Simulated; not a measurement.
# Hf4, a composed functional: a self-consistent calculation at fixed positions

Program: an electronic-structure code (development build), plane waves with its own PAW datasets. The cell is a known structure type with other elements put in, then strained and with its atoms displaced. It was generated, and needn't be a real material.

## Input

Lengths are in Å, energies in eV and positions fractional. Keys for the starting density, mixing and convergence are left out.

```yaml
crystal:
  lattice:
    - [4.734607, -0.006916, 0.000327]
    - [-0.006916, 4.727072, 0.00437]
    - [0.000327, 0.00437, 4.724575]
  atoms:
    - { symbol: Hf, position: [0.986212, 0.004144, 0.008919] }
    - { symbol: Hf, position: [0.003792, 0.483848, 0.495544] }
    - { symbol: Hf, position: [0.491943, 0.018349, 0.49444] }
    - { symbol: Hf, position: [0.502371, 0.500908, 0.012173] }
kpoints:
  mp_grid: { grid: [2, 2, 2], shift: [0, 0, 0] }
magnetization:
  spin_polarized: false
scf:
  occupations: { method: fermi_dirac }
hamiltonian:
  pseudopotentials: { kind: paw }
  xc:
    exchange: pbe
    correlation: pbe
    exx: { coeff: 0.469, omega: 0.302 }
basis:
  ecutwfc: 420
```

## Result

The hybrid ran on the mesh above. Its free energy and density were then corrected to a 4×4×4 mesh, by adding the change that a PBE run showed between the two meshes.

- Free energy: -62886.9461 eV per cell, -15721.7365 eV per atom (its zero depends on the PAW datasets)
- Valence electrons: 104
- k-points at the start of the run: 8
- Spin: not polarised

Electrons near each atom are the smooth valence density's integral over a sphere (radii in Å: Hf 1.40). The spheres may overlap, only waves up to 11 Å⁻¹ are summed, and the values aren't ionic charges.

| Atom | Electrons |
|---|---|
| Hf 1 | 23.65 |
| Hf 2 | 23.65 |
| Hf 3 | 23.66 |
| Hf 4 | 23.65 |

Long-wave Fourier components of the smooth valence density, as its integral over the cell times exp(-iG·r), in electrons:

| h k l | d, Å | Re | Im |
|---|---|---|---|
| 1 0 0 | 4.735 | -0.06 | 0.61 |
| 0 1 0 | 4.727 | -0.04 | -5.23 |
| 0 0 1 | 4.725 | -0.09 | -4.32 |
| 1 -1 0 | 3.350 | 0.30 | 1.16 |
| 0 1 1 | 3.345 | 0.01 | 3.85 |
| 1 0 1 | 3.345 | -0.01 | 3.75 |
| 1 0 -1 | 3.344 | -0.12 | 2.73 |
| 1 1 0 | 3.340 | 0.03 | 0.50 |
| 0 1 -1 | 3.339 | 0.09 | 3.35 |
| 1 -1 -1 | 2.734 | 63.8 | 3.43 |
| 1 -1 1 | 2.731 | 63.9 | 1.19 |
| 1 1 1 | 2.729 | 64.2 | -0.27 |
| 1 1 -1 | 2.726 | 64.1 | 1.97 |
| 2 0 0 | 2.367 | 57.2 | 2.82 |

This state isn't known to be the ground state.
